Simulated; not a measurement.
# Al6Er4Si3, PBE: a self-consistent calculation at fixed positions

Program: an electronic-structure code (development build), plane waves with its own PAW datasets. The cell is a crystal's, with a point defect. It was generated, and needn't be a real material.

## Input

Lengths are in Å, energies in eV and positions fractional. Keys for the starting density, mixing and convergence are left out.

```yaml
crystal:
  lattice:
    - [-1.114783, 4.027333, 6.005788]
    - [5.137932, -2.04443, 0.116305]
    - [1.068361, 4.033855, -6.018591]
  atoms:
    - { symbol: Al, position: [0.222702, 0.615601, 0.087447] }
    - { symbol: Al, position: [0.707544, 0.59774, 0.590451] }
    - { symbol: Al, position: [0.265337, 0.381741, 0.401655] }
    - { symbol: Al, position: [0.781244, 0.397824, 0.914046] }
    - { symbol: Er, position: [0.46958, 0.242635, 0.140517] }
    - { symbol: Er, position: [0.967335, 0.238533, 0.648354] }
    - { symbol: Er, position: [0.033095, 0.768771, 0.348574] }
    - { symbol: Er, position: [0.537371, 0.759498, 0.854977] }
    - { symbol: Si, position: [0.364257, 0.196273, 0.725078] }
    - { symbol: Si, position: [0.871637, 0.185886, 0.226023] }
    - { symbol: Si, position: [0.144123, 0.818888, 0.780129] }
    - { symbol: Al, position: [0.002325, 0.006882, 0.997354] }
    - { symbol: Al, position: [0.500059, 0.987971, 0.501705] }
kpoints:
  mp_grid: { grid: [3, 4, 3], shift: [0.5, 0.0, 0.5] }
magnetization:
  spin_polarized: false
scf:
  occupations: { method: fermi_dirac }
  lower_state_search: "off"
hamiltonian:
  pseudopotentials: { kind: paw }
  xc: pbe
basis:
  ecutwfc: 420
```

## Result

- Free energy: -53481.1052 eV per cell, -4113.9312 eV per atom (its zero depends on the PAW datasets)
- Energy extrapolated to zero smearing: -53480.0340 eV per cell
- Valence electrons: 118
- k-points at the start of the run: 19
- Spin: not polarised

Electrons near each atom are the smooth valence density's integral over a sphere (radii in Å: Al 1.40, Er 1.40, Si 1.40). The spheres may overlap, only waves up to 11 Å⁻¹ are summed, and the values aren't ionic charges.

| Atom | Electrons |
|---|---|
| Al 1 | 2.13 |
| Al 2 | 2.10 |
| Al 3 | 2.25 |
| Al 4 | 2.23 |
| Er 5 | 20.13 |
| Er 6 | 20.16 |
| Er 7 | 20.14 |
| Er 8 | 20.16 |
| Si 9 | 3.61 |
| Si 10 | 3.48 |
| Si 11 | 3.58 |
| Al 12 | 2.25 |
| Al 13 | 2.09 |

Long-wave Fourier components of the smooth valence density, as its integral over the cell times exp(-iG·r), in electrons:

| h k l | d, Å | Re | Im |
|---|---|---|---|
| 0 0 1 | 6.524 | 2.08 | 3.15 |
| 1 0 0 | 6.180 | 2.07 | -1.81 |
| 1 0 -1 | 6.035 | -29.2 | 3.32 |
| 0 1 0 | 5.064 | 6.58 | -2.65 |
| 1 -1 0 | 5.002 | 0.80 | -2.16 |
| 0 1 -1 | 4.586 | 0.63 | 0.05 |
| 1 -1 -1 | 4.219 | 51.8 | -1.45 |
| 1 -1 1 | 3.760 | -41.3 | 0.16 |
| 1 0 1 | 3.730 | -44.8 | -1.31 |
| 1 0 -2 | 3.634 | -3.95 | 0.47 |
| 1 1 -1 | 3.610 | -56.5 | 3.74 |
| 0 1 1 | 3.594 | -1.34 | 0.30 |
| 2 0 -1 | 3.455 | -0.66 | 0.09 |
| 2 -1 -1 | 3.385 | -0.66 | 3.36 |

This state isn't known to be the ground state.
